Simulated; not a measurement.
# Sn2Cd2S8Li4, PBE: a self-consistent calculation at fixed positions

Program: an electronic-structure code (development build), plane waves with its own PAW datasets. The cell matches entry 4302974 of the Crystallography Open Database, at 0.973 times its volume per atom.

## Input

Lengths are in Å, energies in eV and positions fractional. Keys for the starting density, mixing and convergence are left out.

```yaml
crystal:
  lattice:
    - [7.883575, 0.0, 0.0]
    - [0.0, 6.905399, 0.0]
    - [0.0, 0.0, 6.429937]
  atoms:
    - { symbol: Sn, position: [0.5, 0.16993, 0.80797] }
    - { symbol: Sn, position: [0.0, 0.83007, 0.30797] }
    - { symbol: Cd, position: [0.5, 0.84284, 0.30459] }
    - { symbol: Cd, position: [0.0, 0.15716, 0.80459] }
    - { symbol: S, position: [0.5, 0.18476, 0.1754] }
    - { symbol: S, position: [0.0, 0.81524, 0.6754] }
    - { symbol: S, position: [0.5, 0.84406, 0.6973] }
    - { symbol: S, position: [0.0, 0.15594, 0.1973] }
    - { symbol: S, position: [0.25928, 0.3368, 0.6806] }
    - { symbol: S, position: [0.24072, 0.6632, 0.1806] }
    - { symbol: S, position: [0.74072, 0.3368, 0.6806] }
    - { symbol: S, position: [0.75928, 0.6632, 0.1806] }
    - { symbol: Li, position: [0.2453, 0.3324, 0.304] }
    - { symbol: Li, position: [0.2547, 0.6676, 0.804] }
    - { symbol: Li, position: [0.7547, 0.3324, 0.304] }
    - { symbol: Li, position: [0.7453, 0.6676, 0.804] }
kpoints:
  mp_grid: { grid: [3, 3, 3], shift: [0.5, 0.5, 0.5] }
magnetization:
  spin_polarized: false
scf:
  occupations: { method: fermi_dirac, width: 0.0254 }
  lower_state_search: "off"
hamiltonian:
  pseudopotentials: { kind: paw }
  xc: pbe
basis:
  ecutwfc: 420
```

## Result

- Free energy: -36606.2591 eV per cell, -2287.8912 eV per atom (its zero depends on the PAW datasets)
- Energy extrapolated to zero smearing: -36606.2591 eV per cell
- Valence electrons: 128
- k-points at the start of the run: 8
- Spin: not polarised

Electrons near each atom are the smooth valence density's integral over a sphere (radii in Å: Sn 1.40, Cd 1.40, S 1.32, Li 1.40). The spheres may overlap, only waves up to 11 Å⁻¹ are summed, and the values aren't ionic charges.

| Atom | Electrons |
|---|---|
| Sn 1 | 12.48 |
| Sn 2 | 12.48 |
| Cd 3 | 18.79 |
| Cd 4 | 18.79 |
| S 5 | 5.43 |
| S 6 | 5.43 |
| S 7 | 5.42 |
| S 8 | 5.42 |
| S 9 | 5.41 |
| S 10 | 5.41 |
| S 11 | 5.41 |
| S 12 | 5.41 |
| Li 13 | 2.93 |
| Li 14 | 2.93 |
| Li 15 | 2.93 |
| Li 16 | 2.93 |

Long-wave Fourier components of the smooth valence density, as its integral over the cell times exp(-iG·r), in electrons:

| h k l | d, Å | Re | Im |
|---|---|---|---|
| 0 1 0 | 6.905 | 25.9 | 0.00 |
| 1 1 0 | 5.194 | 0.00 | -7.55 |
| 1 -1 0 | 5.194 | 0.00 | 7.55 |
| 1 0 1 | 4.983 | 2.78 | 9.68 |
| 1 0 -1 | 4.983 | 2.78 | -9.68 |
| 0 1 1 | 4.706 | 35.6 | -13.1 |
| 0 1 -1 | 4.706 | -35.6 | -13.1 |
| 1 1 1 | 4.041 | 2.21 | 6.60 |
| 1 1 -1 | 4.041 | 2.21 | -6.60 |
| 1 -1 1 | 4.041 | 2.21 | 6.60 |
| 1 -1 -1 | 4.041 | 2.21 | -6.60 |
| 2 0 0 | 3.942 | 41.9 | 0.00 |
| 0 2 0 | 3.453 | -38.3 | 0.00 |
| 2 1 0 | 3.423 | 41.6 | 0.00 |

This state isn't known to be the ground state.
